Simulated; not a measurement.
# RuRh3N, LDA: a self-consistent calculation at fixed positions

Program: an electronic-structure code (development build), plane waves with its own PAW datasets. The cell is a known structure type with other elements put in, then strained and with its atoms displaced. It was generated, and needn't be a real material.

## Input

Lengths are in Å, energies in eV and positions fractional. Keys for the starting density, mixing and convergence are left out.

```yaml
crystal:
  lattice:
    - [3.814671, -0.034009, -0.032611]
    - [-0.034009, 3.846922, 0.02396]
    - [-0.032611, 0.02396, 3.909227]
  atoms:
    - { symbol: Ru, position: [0.02201, 0.075283, 0.965965], spin: 2, spin_axis: [0.44273, 0.00151, 0.89665] }
    - { symbol: Rh, position: [0.969069, 0.483908, 0.53334], spin: 1, spin_axis: [0.45159, -0.0094, -0.89218] }
    - { symbol: Rh, position: [0.479853, 0.970506, 0.456374], spin: 1, spin_axis: [0.44273, 0.00151, 0.89665] }
    - { symbol: Rh, position: [0.473164, 0.487656, 0.007038], spin: 1, spin_axis: [0.45159, -0.0094, -0.89218] }
    - { symbol: "N", position: [0.517343, 0.485449, 0.498229] }
kpoints:
  mp_grid: { grid: [5, 5, 5], shift: [0.5, 0.5, 0.5] }
magnetization:
  noncollinear: true
  spin_orbit: false
scf:
  occupations: { method: cold, width: 0.0259 }
hamiltonian:
  pseudopotentials: { kind: paw }
  xc: lda
basis:
  ecutwfc: 420
```

## Result

- Free energy: -24964.2156 eV per cell, -4992.8431 eV per atom (its zero depends on the PAW datasets)
- Energy extrapolated to zero smearing: -24964.2155 eV per cell
- Valence electrons: 72
- k-points at the start of the run: 63
- Spin: spinor wavefunctions, with every site's spin moment under 0.01 μB

Electrons near each atom are the smooth valence density's integral over a sphere (radii in Å: Ru 1.40, Rh 1.40, N 1.02). The spheres may overlap, only waves up to 11 Å⁻¹ are summed, and the values aren't ionic charges.

| Atom | Electrons |
|---|---|
| Ru 1 | 15.52 |
| Rh 2 | 17.38 |
| Rh 3 | 17.04 |
| Rh 4 | 17.11 |
| N 5 | 5.64 |

Long-wave Fourier components of the smooth valence density, as its integral over the cell times exp(-iG·r), in electrons:

| h k l | d, Å | Re | Im |
|---|---|---|---|
| 0 0 1 | 3.909 | -4.36 | 1.08 |
| 0 1 0 | 3.846 | -6.15 | -5.58 |
| 1 0 0 | 3.814 | -4.85 | -2.45 |
| 0 1 1 | 2.758 | 2.63 | -7.81 |
| 1 0 -1 | 2.753 | 2.33 | -10.9 |
| 1 -1 0 | 2.732 | 1.41 | 2.84 |
| 0 1 -1 | 2.725 | -0.43 | -2.69 |
| 1 0 1 | 2.707 | 1.19 | 3.08 |
| 1 1 0 | 2.685 | 0.94 | -8.51 |
| 1 -1 -1 | 2.261 | 27.3 | 2.23 |
| 1 -1 1 | 2.218 | 26.4 | 5.12 |
| 1 1 -1 | 2.216 | 24.0 | 1.37 |
| 1 1 1 | 2.209 | 25.4 | 3.90 |
| 0 0 2 | 1.954 | 24.8 | 2.49 |

This state isn't known to be the ground state.
